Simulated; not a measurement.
# Tl4O6C2, PBE: a self-consistent calculation at fixed positions

Program: an electronic-structure code (development build), plane waves with its own PAW datasets. The cell is strained, with displaced atoms. It was generated, and needn't be a real material.

## Input

Lengths are in Å, energies in eV and positions fractional. Keys for the starting density, mixing and convergence are left out.

```yaml
crystal:
  lattice:
    - [0.004267, 5.127759, -0.03749]
    - [5.975117, -2.558901, 0.083151]
    - [-2.238428, 2.606465, -6.014091]
  atoms:
    - { symbol: Tl, position: [0.055321, 0.818409, 0.696135] }
    - { symbol: Tl, position: [0.92899, 0.178509, 0.310442] }
    - { symbol: Tl, position: [0.379764, 0.470718, 0.730417] }
    - { symbol: Tl, position: [0.631139, 0.534155, 0.275924] }
    - { symbol: O, position: [0.379912, 0.209361, 0.002242] }
    - { symbol: O, position: [0.154794, 0.794228, 0.005367] }
    - { symbol: O, position: [0.621504, 0.788734, 0.981762] }
    - { symbol: O, position: [0.839544, 0.197369, 0.990307] }
    - { symbol: O, position: [0.662356, 0.984009, 0.679764] }
    - { symbol: O, position: [0.345246, 0.993152, 0.307194] }
    - { symbol: C, position: [0.641004, 0.129102, 0.878045] }
    - { symbol: C, position: [0.387204, 0.882778, 0.107043] }
kpoints:
  mp_grid: { grid: [4, 3, 3], shift: [0.0, 0.0, 0.0] }
magnetization:
  spin_polarized: false
scf:
  occupations: { method: fermi_dirac }
  lower_state_search: "off"
hamiltonian:
  pseudopotentials: { kind: paw }
  xc: pbe
basis:
  ecutwfc: 420
```

## Result

- Free energy: -49678.3427 eV per cell, -4139.8619 eV per atom (its zero depends on the PAW datasets)
- Energy extrapolated to zero smearing: -49678.3427 eV per cell
- Valence electrons: 96
- k-points at the start of the run: 19
- Spin: not polarised

Electrons near each atom are the smooth valence density's integral over a sphere (radii in Å: Tl 1.40, O 0.95, C 1.06). The spheres may overlap, only waves up to 11 Å⁻¹ are summed, and the values aren't ionic charges.

| Atom | Electrons |
|---|---|
| Tl 1 | 11.23 |
| Tl 2 | 11.19 |
| Tl 3 | 11.28 |
| Tl 4 | 11.24 |
| O 5 | 5.76 |
| O 6 | 5.79 |
| O 7 | 5.88 |
| O 8 | 5.88 |
| O 9 | 5.95 |
| O 10 | 6.02 |
| C 11 | 5.50 |
| C 12 | 5.65 |

Long-wave Fourier components of the smooth valence density, as the integral over the cell of the density times exp(-iG·r), in electrons:

| h k l | d, Å | Re | Im |
|---|---|---|---|
| 0 0 1 | 5.970 | 12.2 | 1.00 |
| 0 1 0 | 5.576 | 10.1 | 1.15 |
| 0 1 -1 | 5.091 | 15.6 | 0.13 |
| 1 -1 1 | 4.591 | -8.37 | 1.32 |
| 1 0 0 | 4.568 | -7.50 | 1.90 |
| 1 0 1 | 4.160 | 1.41 | -0.86 |
| 1 -1 0 | 4.109 | 3.55 | 0.47 |
| 0 1 1 | 3.495 | -4.69 | -0.19 |
| 1 -1 2 | 3.301 | -14.8 | 0.59 |
| 1 0 -1 | 3.259 | -11.3 | -0.78 |
| 1 1 0 | 3.147 | 14.5 | 0.41 |
| 0 1 -2 | 3.145 | -2.82 | -0.25 |
| 1 -2 1 | 3.140 | 12.8 | 1.08 |
| 0 0 2 | 2.985 | -11.3 | 1.58 |

This state isn't known to be the ground state.
